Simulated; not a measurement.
# PbTiO3, PBE0: a self-consistent calculation at fixed positions

Program: an electronic-structure code (development build), plane waves with its own PAW datasets. The cell is strained, with displaced atoms. It was generated, and needn't be a real material.

## Input

Lengths are in Å, energies in eV and positions fractional. Keys for the starting density, mixing and convergence are left out.

```yaml
crystal:
  lattice:
    - [3.89345, 0.008643, -0.042575]
    - [0.008643, 4.115429, 0.017441]
    - [-0.042575, 0.017441, 3.891415]
  atoms:
    - { symbol: Pb, position: [0.020053, 0.994274, 0.954232], spin: 0.0 }
    - { symbol: Ti, position: [0.488883, 0.491335, 0.476959], spin: 1.0 }
    - { symbol: O, position: [0.030642, 0.536061, 0.50283], spin: 0.0 }
    - { symbol: O, position: [0.47092, 0.014927, 0.479], spin: 0.0 }
    - { symbol: O, position: [0.519557, 0.46155, 0.973235], spin: 0.0 }
kpoints:
  mp_grid: { grid: [3, 3, 3], shift: [0, 0, 0] }
magnetization:
  spin_polarized: true
scf:
  occupations: { method: gaussian, width: 0.0126 }
hamiltonian:
  pseudopotentials: { kind: paw }
  xc: pbe0
basis:
  ecutwfc: 420
```

## Result

The hybrid ran on the mesh above. Its free energy and density were then corrected to a 5×5×5 mesh, by adding the change that a PBE run showed between the two meshes.

- Free energy: -16111.9551 eV per cell, -3222.3910 eV per atom (its zero depends on the PAW datasets)
- Valence electrons: 44
- k-points at the start of the run: 14
- Spin: collinear, with every site's spin moment under 0.01 μB

Electrons near each atom are the smooth valence density's integral over a sphere (radii in Å: Pb 1.40, Ti 1.40, O 0.95). The spheres may overlap, only waves up to 11 Å⁻¹ are summed, and the values aren't ionic charges.

| Atom | Electrons |
|---|---|
| Pb 1 | 11.76 |
| Ti 2 | 11.89 |
| O 3 | 5.77 |
| O 4 | 5.70 |
| O 5 | 5.75 |

Long-wave Fourier components of the smooth valence density, as the integral over the cell of the density times exp(-iG·r), in electrons:

| h k l | d, Å | Re | Im |
|---|---|---|---|
| 0 1 0 | 4.115 | -4.05 | -0.72 |
| 1 0 0 | 3.893 | -4.36 | -3.06 |
| 0 0 1 | 3.891 | -4.62 | 1.67 |
| 0 1 1 | 2.840 | 9.16 | 0.60 |
| 1 1 0 | 2.834 | 9.71 | 2.18 |
| 1 -1 0 | 2.822 | 9.16 | -3.89 |
| 0 1 -1 | 2.815 | 9.13 | -2.56 |
| 1 0 -1 | 2.783 | 8.88 | -0.98 |
| 1 0 1 | 2.722 | 8.67 | 4.51 |
| 1 -1 -1 | 2.308 | 9.75 | -2.78 |
| 1 1 -1 | 2.302 | 10.1 | -3.67 |
| 1 1 1 | 2.280 | 10.1 | -0.18 |
| 1 -1 1 | 2.261 | 10.2 | 0.56 |
| 0 2 0 | 2.058 | 18.2 | 0.34 |

This state isn't known to be the ground state. A hybrid can settle in a wrong state on a partly filled d or f shell, so these values are doubtful.
